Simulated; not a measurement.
# SrMnO3, a composed functional: a self-consistent calculation at fixed positions

Program: an electronic-structure code (development build), plane waves with its own PAW datasets. The cell is a known structure type with other elements put in, at an estimated volume. It was generated, and needn't be a real material.

## Input

Lengths are in Å, energies in eV and positions fractional. Keys for the starting density, mixing and convergence are left out.

```yaml
crystal:
  lattice:
    - [3.930405, 0.0, 0.0]
    - [0.0, 3.930405, 0.0]
    - [0.0, 0.0, 3.930405]
  atoms:
    - { symbol: Sr, position: [0.0, 0.0, 0.0], spin: 0.0 }
    - { symbol: Mn, position: [0.5, 0.5, 0.5], spin: 4.5 }
    - { symbol: O, position: [0.5, 0.5, 0.0], spin: 0.0 }
    - { symbol: O, position: [0.0, 0.5, 0.5], spin: 0.0 }
    - { symbol: O, position: [0.5, 0.0, 0.5], spin: 0.0 }
kpoints:
  mp_grid: { grid: [5, 5, 5], shift: [0, 0, 0] }
magnetization:
  spin_polarized: true
scf:
  occupations: { method: gaussian, width: 0.073 }
hamiltonian:
  pseudopotentials: { kind: paw }
  xc:
    exchange: pbe
    correlation: pbe
    exx: [{ coeff: 0.197, omega: 0.715 }, { coeff: 0.104 }]
basis:
  ecutwfc: 420
```

## Result

- Free energy: -9149.4111 eV per cell, -1829.8822 eV per atom (its zero depends on the PAW datasets)
- Energy extrapolated to zero smearing: -9149.4094 eV per cell
- Valence electrons: 43
- k-points at the start of the run: 10
- Spin: collinear
- Total spin moment of the cell: about 3.2 μB

Electrons near each atom are the smooth valence density's integral over a sphere (radii in Å: Sr 1.40, Mn 1.40, O 0.95). The spheres may overlap, only waves up to 11 Å⁻¹ are summed, and the values aren't ionic charges. The spin moments are the program's own, from other spheres that don't overlap.

| Atom | Electrons | Spin moment, μB |
|---|---|---|
| Sr 1 | 8.02 | 0.00 |
| Mn 2 | 15.12 | 2.75 |
| O 3 | 5.68 | 0.05 |
| O 4 | 5.68 | 0.05 |
| O 5 | 5.68 | 0.05 |

Long-wave Fourier components of the smooth valence density, as its integral over the cell times exp(-iG·r), in electrons:

| h k l | d, Å | Re | Im |
|---|---|---|---|
| 0 0 1 | 3.930 | -10.6 | 0.00 |
| 0 1 0 | 3.930 | -10.6 | 0.00 |
| 1 0 0 | 3.930 | -10.6 | 0.00 |
| 0 1 1 | 2.779 | 9.56 | 0.00 |
| 0 1 -1 | 2.779 | 9.56 | 0.00 |
| 1 0 1 | 2.779 | 9.56 | 0.00 |
| 1 0 -1 | 2.779 | 9.56 | 0.00 |
| 1 1 0 | 2.779 | 9.56 | 0.00 |
| 1 -1 0 | 2.779 | 9.56 | 0.00 |
| 1 1 1 | 2.269 | 5.34 | 0.00 |
| 1 1 -1 | 2.269 | 5.34 | 0.00 |
| 1 -1 1 | 2.269 | 5.34 | 0.00 |
| 1 -1 -1 | 2.269 | 5.34 | 0.00 |
| 0 0 2 | 1.965 | 18.3 | 0.00 |

This state isn't known to be the ground state.
